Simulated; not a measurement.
# Sb4Ru4, PBE: a self-consistent calculation at fixed positions

Program: an electronic-structure code (development build), plane waves with its own PAW datasets. The cell is a known structure type with other elements put in, at an estimated volume. It was generated, and needn't be a real material.

## Input

Lengths are in Å, energies in eV and positions fractional. Keys for the starting density, mixing and convergence are left out.

```yaml
crystal:
  lattice:
    - [4.157488, 4.157488, 0.0]
    - [4.157488, -4.157488, 0.0]
    - [0.0, 0.0, 5.253243]
  atoms:
    - { symbol: Sb, position: [0.25, 0.75, 0.2356] }
    - { symbol: Sb, position: [0.75, 0.25, 0.2356] }
    - { symbol: Sb, position: [0.25, 0.25, 0.7644] }
    - { symbol: Sb, position: [0.75, 0.75, 0.7644] }
    - { symbol: Ru, position: [0.0, 0.0, 0.0], spin: 2.0 }
    - { symbol: Ru, position: [0.5, 0.5, 0.0], spin: 2.0 }
    - { symbol: Ru, position: [0.0, 0.5, 0.0], spin: 2.0 }
    - { symbol: Ru, position: [0.5, 0.0, 0.0], spin: 2.0 }
kpoints:
  mp_grid: { grid: [3, 3, 4], shift: [0.5, 0.5, 0.0] }
magnetization:
  spin_polarized: true
scf:
  occupations: { method: fermi_dirac, width: 0.0232 }
hamiltonian:
  pseudopotentials: { kind: paw }
  xc: pbe
basis:
  ecutwfc: 420
```

## Result

- Free energy: -49447.3437 eV per cell, -6180.9180 eV per atom (its zero depends on the PAW datasets)
- Energy extrapolated to zero smearing: -49447.3372 eV per cell
- Valence electrons: 124
- k-points at the start of the run: 9
- Spin: collinear, with every site's spin moment under 0.01 μB

Electrons near each atom are the smooth valence density's integral over a sphere (radii in Å: Sb 1.40, Ru 1.40). The spheres may overlap, only waves up to 11 Å⁻¹ are summed, and the values aren't ionic charges.

| Atom | Electrons |
|---|---|
| Sb 1 | 13.67 |
| Sb 2 | 13.67 |
| Sb 3 | 13.67 |
| Sb 4 | 13.67 |
| Ru 5 | 15.66 |
| Ru 6 | 15.66 |
| Ru 7 | 15.66 |
| Ru 8 | 15.66 |

Long-wave Fourier components of the smooth valence density, as its integral over the cell times exp(-iG·r), in electrons:

| h k l | d, Å | Re | Im |
|---|---|---|---|
| 0 0 1 | 5.253 | 58.3 | 0.00 |
| 1 1 1 | 3.260 | 0.00 | -37.7 |
| 1 1 -1 | 3.260 | 0.00 | 37.7 |
| 1 -1 1 | 3.260 | 0.00 | 37.7 |
| 1 -1 -1 | 3.260 | 0.00 | -37.7 |
| 0 2 0 | 2.940 | 3.20 | 0.00 |
| 2 0 0 | 2.940 | 3.20 | 0.00 |
| 0 0 2 | 2.627 | 2.70 | 0.00 |
| 0 2 1 | 2.565 | 30.0 | 0.00 |
| 0 2 -1 | 2.565 | 30.0 | 0.00 |
| 2 0 1 | 2.565 | 30.0 | 0.00 |
| 2 0 -1 | 2.565 | 30.0 | 0.00 |
| 1 1 2 | 2.221 | 0.00 | -5.08 |
| 1 1 -2 | 2.221 | 0.00 | 5.08 |

This state isn't known to be the ground state.
